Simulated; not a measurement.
# K4Pb2I2, a composed functional: a self-consistent calculation at fixed positions

Program: an electronic-structure code (development build), plane waves with its own PAW datasets. The cell is a known structure type with other elements put in, then strained and with its atoms displaced. It was generated, and needn't be a real material.

## Input

Lengths are in Å, energies in eV and positions fractional. Keys for the starting density, mixing and convergence are left out.

```yaml
crystal:
  lattice:
    - [-6.825152, 0.003046, -0.009051]
    - [0.009705, -4.504961, 5.738112]
    - [0.005648, 4.500953, 5.734965]
  atoms:
    - { symbol: K, position: [0.728466, 0.323188, 0.039425] }
    - { symbol: K, position: [0.25851, 0.051171, 0.336113] }
    - { symbol: K, position: [0.795407, 0.947006, 0.725553] }
    - { symbol: K, position: [0.202409, 0.70393, 0.986423] }
    - { symbol: Pb, position: [0.736941, 0.725151, 0.274901] }
    - { symbol: Pb, position: [0.236107, 0.218516, 0.764162] }
    - { symbol: I, position: [0.029249, 0.510386, 0.499713] }
    - { symbol: I, position: [0.490673, 0.484968, 0.502248] }
kpoints:
  mp_grid: { grid: [3, 3, 3], shift: [0.0, 0.0, 0.0] }
magnetization:
  spin_polarized: false
scf:
  occupations: { method: fermi_dirac }
  lower_state_search: "off"
hamiltonian:
  pseudopotentials: { kind: paw }
  xc: { exchange: r2scan, correlation: pbe }
basis:
  ecutwfc: 500
```

## Result

- Free energy: -45064.5033 eV per cell, -5633.0629 eV per atom (its zero depends on the PAW datasets)
- Energy extrapolated to zero smearing: -45064.4174 eV per cell
- Valence electrons: 98
- k-points at the start of the run: 14
- Spin: not polarised

Electrons near each atom are the smooth valence density's integral over a sphere (radii in Å: K 1.40, Pb 1.40, I 1.40). The spheres may overlap, only waves up to 11 Å⁻¹ are summed, and the values aren't ionic charges.

| Atom | Electrons |
|---|---|
| K 1 | 7.81 |
| K 2 | 7.81 |
| K 3 | 7.82 |
| K 4 | 7.81 |
| Pb 5 | 12.11 |
| Pb 6 | 12.05 |
| I 7 | 15.21 |
| I 8 | 15.23 |

Long-wave Fourier components of the smooth valence density, as its integral over the cell times exp(-iG·r), in electrons:

| h k l | d, Å | Re | Im |
|---|---|---|---|
| 0 1 0 | 7.087 | -20.9 | 0.17 |
| 0 0 1 | 7.082 | -21.3 | 0.09 |
| 1 0 0 | 6.825 | 2.83 | -3.68 |
| 0 1 1 | 5.737 | 35.6 | 4.42 |
| 1 -1 0 | 4.922 | 15.2 | -5.82 |
| 1 0 -1 | 4.917 | -10.0 | -0.98 |
| 1 0 1 | 4.912 | 12.9 | 7.44 |
| 1 1 0 | 4.910 | -11.5 | 1.92 |
| 0 1 -1 | 4.503 | 3.35 | -5.74 |
| 1 -1 -1 | 4.397 | -2.75 | -5.49 |
| 1 1 1 | 4.386 | 1.11 | -0.40 |
| 1 -1 1 | 3.760 | -22.6 | 0.95 |
| 1 1 -1 | 3.757 | 22.5 | -2.27 |
| 0 2 0 | 3.543 | 7.38 | -3.87 |

This state isn't known to be the ground state.
